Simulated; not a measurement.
# FeZrF6, BLYP +U with spin-orbit coupling: a self-consistent calculation at fixed positions

Program: an electronic-structure code (development build), plane waves with its own PAW datasets. The cell is a known structure type with other elements put in, at an estimated volume. It was generated, and needn't be a real material.

## Input

Lengths are in Å, energies in eV and positions fractional. Keys for the starting density, mixing and convergence are left out.

```yaml
crystal:
  lattice:
    - [5.527339, 0.0, 0.0]
    - [-2.763669, 4.786821, 0.0]
    - [-2.763669, 1.595607, 4.712972]
  atoms:
    - { symbol: Fe, position: [0.0, 0.0, 0.0], spin: 4, spin_axis: [-0.48556, 0.28034, 0.82804] }
    - { symbol: Zr, position: [0.5, 0.5, 0.5] }
    - { symbol: F, position: [0.168, 0.249, 0.252] }
    - { symbol: F, position: [0.751, 0.667, 0.252] }
    - { symbol: F, position: [0.333, 0.832, 0.252] }
    - { symbol: F, position: [0.832, 0.751, 0.748] }
    - { symbol: F, position: [0.249, 0.333, 0.748] }
    - { symbol: F, position: [0.667, 0.168, 0.748] }
kpoints:
  mp_grid: { grid: [4, 4, 4], shift: [0.0, 0.0, 0.5] }
magnetization:
  noncollinear: true
  spin_orbit: true
scf:
  occupations: { method: gaussian, width: 0.0578 }
hamiltonian:
  pseudopotentials: { kind: paw_fr }
  xc: blyp
  hubbard:
    projectors: all-electron-ortho-atomic
    sites: [{ species: Fe, l: d, u_eff: 1.76 }]
basis:
  ecutwfc: 420
```

## Result

- Free energy: -13559.2881 eV per cell, -1694.9110 eV per atom (its zero depends on the PAW datasets)
- Energy extrapolated to zero smearing: -13559.2881 eV per cell
- Valence electrons: 70
- k-points at the start of the run: 32
- Spin: spinor wavefunctions
- Total spin moment of the cell: about (1.5, 1.5, 3.4) μB

Electrons near each atom are the smooth valence density's integral over a sphere (radii in Å: Fe 1.40, Zr 1.40, F 0.96). The spheres may overlap, only waves up to 11 Å⁻¹ are summed, and the values aren't ionic charges. The spin moments are the program's own, under a smooth weight round each atom that overlaps its neighbours', so an atom can show some of a neighbour's spin and they needn't add up to the total.

| Atom | Electrons | Spin moment (x, y, z), μB |
|---|---|---|
| Fe 1 | 15.44 | 1.32, 1.34, 2.95 |
| Zr 2 | 10.33 | 0.01, 0.01, 0.02 |
| F 3 | 6.75 | 0.06, 0.06, 0.13 |
| F 4 | 6.75 | 0.05, 0.05, 0.12 |
| F 5 | 6.75 | 0.06, 0.06, 0.13 |
| F 6 | 6.75 | 0.06, 0.06, 0.13 |
| F 7 | 6.75 | 0.05, 0.05, 0.12 |
| F 8 | 6.75 | 0.06, 0.06, 0.13 |

Eigenvalues of the Hubbard occupation matrices (spin and orbital together):

- Fe 1 3d: 0.03 0.03 0.09 0.10 0.99 0.99 0.99 1.00 1.00 1.00

Long-wave Fourier components of the smooth valence density, as its integral over the cell times exp(-iG·r), in electrons:

| h k l | d, Å | Re | Im |
|---|---|---|---|
| 0 0 1 | 4.713 | 4.67 | 0.00 |
| 0 1 0 | 4.534 | 5.16 | 0.00 |
| 1 0 0 | 4.534 | 5.20 | 0.00 |
| 1 -1 -1 | 4.534 | 5.17 | 0.00 |
| 0 1 1 | 3.964 | 29.1 | 0.00 |
| 1 0 -1 | 3.964 | 29.1 | 0.00 |
| 1 -1 0 | 3.964 | 29.1 | 0.00 |
| 0 1 -1 | 2.844 | 8.51 | 0.00 |
| 1 0 1 | 2.844 | 8.66 | 0.00 |
| 1 -1 -2 | 2.844 | 8.53 | 0.00 |
| 1 1 0 | 2.764 | 3.18 | 0.00 |
| 1 -2 -1 | 2.764 | 3.12 | 0.00 |
| 2 -1 -1 | 2.764 | 3.17 | 0.00 |
| 0 1 2 | 2.435 | 5.40 | 0.00 |

This state isn't known to be the ground state.
